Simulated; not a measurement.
# Rb2Pt4S6, PBE: a self-consistent calculation at fixed positions

Program: an electronic-structure code (development build), plane waves with its own PAW datasets. The cell is a known structure type with other elements put in, then strained and with its atoms displaced. It was generated, and needn't be a real material.

## Input

Lengths are in Å, energies in eV and positions fractional. Keys for the starting density, mixing and convergence are left out.

```yaml
crystal:
  lattice:
    - [4.758369, 5.928618, 0.198081]
    - [4.737946, -5.911869, 0.118255]
    - [-0.186813, -0.03866, -5.784363]
  atoms:
    - { symbol: Rb, position: [0.676149, 0.338203, 0.745479] }
    - { symbol: Rb, position: [0.331542, 0.66392, 0.264161] }
    - { symbol: Pt, position: [0.858517, 0.844296, 0.006505] }
    - { symbol: Pt, position: [0.16382, 0.148495, 0.496988] }
    - { symbol: Pt, position: [0.148359, 0.13125, 0.97533] }
    - { symbol: Pt, position: [0.854891, 0.841923, 0.494882] }
    - { symbol: S, position: [0.110052, 0.883311, 0.739649] }
    - { symbol: S, position: [0.902649, 0.123481, 0.281053] }
    - { symbol: S, position: [0.615234, 0.828297, 0.744799] }
    - { symbol: S, position: [0.383882, 0.158539, 0.245396] }
    - { symbol: S, position: [0.849695, 0.628881, 0.254285] }
    - { symbol: S, position: [0.157675, 0.37007, 0.752195] }
kpoints:
  mp_grid: { grid: [3, 3, 3], shift: [0.5, 0.5, 0.5] }
magnetization:
  spin_polarized: false
scf:
  occupations: { method: fermi_dirac, width: 0.0167 }
  lower_state_search: "off"
hamiltonian:
  pseudopotentials: { kind: paw }
  xc: pbe
basis:
  ecutwfc: 420
```

## Result

- Free energy: -62040.6034 eV per cell, -5170.0503 eV per atom (its zero depends on the PAW datasets)
- Energy extrapolated to zero smearing: -62040.5946 eV per cell
- Valence electrons: 126
- k-points at the start of the run: 14
- Spin: not polarised

Electrons near each atom are the smooth valence density's integral over a sphere (radii in Å: Rb 1.40, Pt 1.40, S 1.32). The spheres may overlap, only waves up to 11 Å⁻¹ are summed, and the values aren't ionic charges.

| Atom | Electrons |
|---|---|
| Rb 1 | 7.43 |
| Rb 2 | 7.43 |
| Pt 3 | 17.20 |
| Pt 4 | 17.35 |
| Pt 5 | 17.29 |
| Pt 6 | 17.38 |
| S 7 | 5.59 |
| S 8 | 5.41 |
| S 9 | 5.36 |
| S 10 | 5.46 |
| S 11 | 5.77 |
| S 12 | 5.55 |

Long-wave Fourier components of the smooth valence density, as its integral over the cell times exp(-iG·r), in electrons:

| h k l | d, Å | Re | Im |
|---|---|---|---|
| 1 0 0 | 7.411 | 37.8 | -1.80 |
| 0 1 0 | 7.390 | 36.7 | 2.19 |
| 1 -1 0 | 5.920 | 60.3 | -5.82 |
| 0 0 1 | 5.775 | -2.29 | 1.09 |
| 1 1 0 | 4.741 | -13.2 | -1.19 |
| 1 0 -1 | 4.692 | 2.90 | 0.00 |
| 0 1 -1 | 4.648 | -5.01 | 0.21 |
| 0 1 1 | 4.459 | 6.69 | 1.20 |
| 1 0 1 | 4.429 | -1.27 | 0.84 |
| 1 -1 -1 | 4.161 | -2.07 | -2.18 |
| 1 -1 1 | 4.106 | 2.01 | -0.08 |
| 1 1 -1 | 3.788 | -2.15 | -0.41 |
| 2 0 0 | 3.705 | -21.0 | 1.69 |
| 0 2 0 | 3.695 | -22.6 | -1.67 |

This state isn't known to be the ground state.
